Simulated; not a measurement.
# YbSbCl6Ba2, PBE +U: a self-consistent calculation at fixed positions

Program: an electronic-structure code (development build), plane waves with its own PAW datasets. The cell is a known structure type with other elements put in, at an estimated volume. It was generated, and needn't be a real material.

## Input

Lengths are in Å, energies in eV and positions fractional. Keys for the starting density, mixing and convergence are left out.

```yaml
crystal:
  lattice:
    - [0.0, 4.87449989, 4.87449989]
    - [4.87449989, 0.0, 4.87449989]
    - [4.87449989, 4.87449989, 0.0]
  atoms:
    - { symbol: Yb, position: [0.5, 0.5, 0.5] }
    - { symbol: Sb, position: [0.0, 0.0, 0.0] }
    - { symbol: Cl, position: [0.765, 0.235, 0.235] }
    - { symbol: Cl, position: [0.235, 0.765, 0.235] }
    - { symbol: Cl, position: [0.235, 0.765, 0.765] }
    - { symbol: Cl, position: [0.765, 0.235, 0.765] }
    - { symbol: Cl, position: [0.235, 0.235, 0.765] }
    - { symbol: Cl, position: [0.765, 0.765, 0.235] }
    - { symbol: Ba, position: [0.25, 0.25, 0.25] }
    - { symbol: Ba, position: [0.75, 0.75, 0.75] }
kpoints:
  mp_grid: { grid: [3, 3, 3], shift: [0.0, 0.0, 0.0] }
magnetization:
  spin_polarized: true
scf:
  occupations: { method: fermi_dirac, width: 0.1378 }
hamiltonian:
  pseudopotentials: { kind: paw }
  xc: pbe
  hubbard:
    projectors: all-electron-ortho-atomic
    sites:
      - { species: Yb, l: f, u_eff: 2.39 }
      - { species: Cl, l: p, u_eff: 0.0 }
    v: [{ species: [Yb, Cl], l: [f, p], v: 0.46, r_cut: 3.1 }]
basis:
  ecutwfc: 420
```

## Result

- Free energy: -38661.3674 eV per cell, -3866.1367 eV per atom (its zero depends on the PAW datasets)
- Energy extrapolated to zero smearing: -38661.1638 eV per cell
- Valence electrons: 101
- k-points at the start of the run: 4
- Spin: collinear, with every site's spin moment under 0.01 μB

Electrons near each atom are the smooth valence density's integral over a sphere (radii in Å: Yb 1.40, Sb 1.40, Cl 1.28, Ba 1.40). The spheres may overlap, only waves up to 11 Å⁻¹ are summed, and the values aren't ionic charges.

| Atom | Electrons |
|---|---|
| Yb 1 | 22.43 |
| Sb 2 | 13.90 |
| Cl 3 | 6.44 |
| Cl 4 | 6.44 |
| Cl 5 | 6.44 |
| Cl 6 | 6.44 |
| Cl 7 | 6.44 |
| Cl 8 | 6.44 |
| Ba 9 | 7.40 |
| Ba 10 | 7.40 |

Long-wave Fourier components of the smooth valence density, as its integral over the cell times exp(-iG·r), in electrons:

| h k l | d, Å | Re | Im |
|---|---|---|---|
| 1 1 1 | 5.629 | -5.44 | 0.00 |
| 0 0 1 | 5.629 | -5.44 | 0.00 |
| 0 1 0 | 5.629 | -5.44 | 0.00 |
| 1 0 0 | 5.629 | -5.44 | 0.00 |
| 0 1 1 | 4.875 | 30.5 | 0.00 |
| 1 0 1 | 4.875 | 30.5 | 0.00 |
| 1 1 0 | 4.875 | 30.5 | 0.00 |
| 1 1 2 | 3.447 | 28.2 | 0.00 |
| 1 -1 0 | 3.447 | 28.2 | 0.00 |
| 1 2 1 | 3.447 | 28.2 | 0.00 |
| 2 1 1 | 3.447 | 28.2 | 0.00 |
| 0 1 -1 | 3.447 | 28.2 | 0.00 |
| 1 0 -1 | 3.447 | 28.2 | 0.00 |
| 0 2 1 | 2.939 | -8.27 | 0.00 |

This state isn't known to be the ground state.
